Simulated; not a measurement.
# La2Re8Co2, a composed functional: a self-consistent calculation at fixed positions

Program: an electronic-structure code (development build), plane waves with its own PAW datasets. The cell is a known structure type with other elements put in, at an estimated volume. It was generated, and needn't be a real material.

## Input

Lengths are in Å, energies in eV and positions fractional. Keys for the starting density, mixing and convergence are left out.

```yaml
crystal:
  lattice:
    - [7.650332, 0.0, 0.0]
    - [0.0, 4.055143, 0.0]
    - [0.0, 0.0, 6.976793]
  atoms:
    - { symbol: La, position: [0.25, 0.0, 0.388] }
    - { symbol: La, position: [0.75, 0.0, 0.612] }
    - { symbol: Re, position: [0.0, 0.0, 0.0] }
    - { symbol: Re, position: [0.5, 0.0, 0.0] }
    - { symbol: Re, position: [0.25, 0.5, 0.022] }
    - { symbol: Re, position: [0.75, 0.5, 0.978] }
    - { symbol: Co, position: [0.25, 0.0, 0.813] }
    - { symbol: Co, position: [0.75, 0.0, 0.187] }
    - { symbol: Re, position: [0.061, 0.5, 0.708] }
    - { symbol: Re, position: [0.439, 0.5, 0.708] }
    - { symbol: Re, position: [0.561, 0.5, 0.292] }
    - { symbol: Re, position: [0.939, 0.5, 0.292] }
kpoints:
  mp_grid: { grid: [3, 5, 3], shift: [0.5, 0.0, 0.0] }
magnetization:
  spin_polarized: false
scf:
  occupations: { method: methfessel_paxton, width: 0.2187 }
  lower_state_search: "off"
hamiltonian:
  pseudopotentials: { kind: paw }
  xc: { exchange: { rpw86: 0.47, pbe: 0.53 }, correlation: lyp }
basis:
  ecutwfc: 420
```

## Result

- Free energy: -109933.2816 eV per cell, -9161.1068 eV per atom (its zero depends on the PAW datasets)
- Energy extrapolated to zero smearing: -109933.2766 eV per cell
- Valence electrons: 176
- k-points at the start of the run: 12
- Spin: not polarised

Electrons near each atom are the smooth valence density's integral over a sphere (radii in Å: La 1.40, Re 1.40, Co 1.39). The spheres may overlap, only waves up to 11 Å⁻¹ are summed, and the values aren't ionic charges.

| Atom | Electrons |
|---|---|
| La 1 | 8.34 |
| La 2 | 8.34 |
| Re 3 | 13.84 |
| Re 4 | 13.84 |
| Re 5 | 13.83 |
| Re 6 | 13.83 |
| Co 7 | 17.64 |
| Co 8 | 17.64 |
| Re 9 | 13.61 |
| Re 10 | 13.61 |
| Re 11 | 13.61 |
| Re 12 | 13.61 |

Long-wave Fourier components of the smooth valence density, as its integral over the cell times exp(-iG·r), in electrons:

| h k l | d, Å | Re | Im |
|---|---|---|---|
| 0 0 1 | 6.977 | 37.7 | 0.00 |
| 1 0 1 | 5.155 | 32.4 | 0.00 |
| 1 0 -1 | 5.155 | -32.4 | 0.00 |
| 0 1 0 | 4.055 | -1.63 | 0.00 |
| 2 0 0 | 3.825 | -10.1 | 0.00 |
| 0 1 1 | 3.506 | 12.9 | 0.00 |
| 0 1 -1 | 3.506 | 12.9 | 0.00 |
| 0 0 2 | 3.488 | -13.0 | 0.00 |
| 2 0 1 | 3.354 | -9.58 | 0.00 |
| 2 0 -1 | 3.354 | -9.58 | 0.00 |
| 1 1 1 | 3.187 | 8.02 | 0.00 |
| 1 1 -1 | 3.187 | -8.02 | 0.00 |
| 1 -1 1 | 3.187 | 8.02 | 0.00 |
| 1 -1 -1 | 3.187 | -8.02 | 0.00 |

This state isn't known to be the ground state.
